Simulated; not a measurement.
# Ta2Se7K2Sr, a composed functional: a self-consistent calculation at fixed positions

Program: an electronic-structure code (development build), plane waves with its own PAW datasets. The cell is a crystal's, with a point defect. It was generated, and needn't be a real material.

## Input

Lengths are in Å, energies in eV and positions fractional. Keys for the starting density, mixing and convergence are left out.

```yaml
crystal:
  lattice:
    - [0.00905, 4.74457, 0.002029]
    - [4.759462, 0.00905, 0.024186]
    - [2.318159, 2.371266, -13.017742]
  atoms:
    - { symbol: Ta, position: [0.400661, 0.398478, 0.186744] }
    - { symbol: Se, position: [0.609378, 0.598673, 0.814426] }
    - { symbol: Se, position: [0.670569, 0.698665, 0.638266] }
    - { symbol: Se, position: [0.322336, 0.324309, 0.355288] }
    - { symbol: Se, position: [0.513615, 0.511576, 0.998296] }
    - { symbol: Ta, position: [0.089387, 0.582665, 0.831382] }
    - { symbol: Se, position: [0.571177, 0.09666, 0.8244] }
    - { symbol: Se, position: [0.906593, 0.416956, 0.176643] }
    - { symbol: Se, position: [0.418518, 0.921679, 0.170164] }
    - { symbol: K, position: [0.180088, 0.179812, 0.612902] }
    - { symbol: K, position: [0.810633, 0.807892, 0.387152] }
    - { symbol: Sr, position: [0.992048, 0.011883, 0.004516] }
kpoints:
  mp_grid: { grid: [4, 4, 2], shift: [0.0, 0.0, 0.0] }
magnetization:
  spin_polarized: false
scf:
  occupations: { method: gaussian, width: 0.0173 }
  lower_state_search: "off"
hamiltonian:
  pseudopotentials: { kind: paw }
  xc: { exchange: r2scan, correlation: pbesol }
total_charge: -2
basis:
  ecutwfc: 500
```

## Result

- Free energy: -64937.0885 eV per cell, -5411.4240 eV per atom (its zero depends on the PAW datasets)
- Energy extrapolated to zero smearing: -64937.0877 eV per cell
- Valence electrons: 168
- k-points at the start of the run: 20
- Spin: not polarised

Electrons near each atom are the smooth valence density's integral over a sphere (radii in Å: Ta 1.40, Se 1.40, K 1.40, Sr 1.40). The spheres may overlap, only waves up to 11 Å⁻¹ are summed, and the values aren't ionic charges.

| Atom | Electrons |
|---|---|
| Ta 1 | 12.02 |
| Se 2 | 15.98 |
| Se 3 | 15.26 |
| Se 4 | 15.53 |
| Se 5 | 15.46 |
| Ta 6 | 11.43 |
| Se 7 | 15.33 |
| Se 8 | 15.60 |
| Se 9 | 15.60 |
| K 10 | 7.88 |
| K 11 | 7.86 |
| Sr 12 | 8.13 |

Long-wave Fourier components of the smooth valence density, as its integral over the cell times exp(-iG·r), in electrons:

| h k l | d, Å | Re | Im |
|---|---|---|---|
| 0 0 1 | 13.030 | 30.9 | -0.50 |
| 0 0 2 | 6.515 | -29.9 | -0.56 |
| 0 1 0 | 4.690 | -27.3 | -0.01 |
| 0 1 1 | 4.673 | -31.3 | 0.70 |
| 1 0 0 | 4.668 | -36.1 | 5.78 |
| 1 0 1 | 4.667 | -35.3 | -3.54 |
| 0 0 3 | 4.343 | -18.7 | 1.07 |
| 0 1 -1 | 4.192 | 11.0 | -1.99 |
| 1 0 -1 | 4.165 | 10.9 | 8.92 |
| 1 0 2 | 4.162 | 12.5 | -5.62 |
| 0 1 2 | 4.156 | 11.6 | -1.27 |
| 0 1 -2 | 3.532 | 0.07 | 5.94 |
| 1 0 -2 | 3.510 | 7.91 | 3.01 |
| 1 0 3 | 3.507 | 8.30 | -1.65 |

This state isn't known to be the ground state.
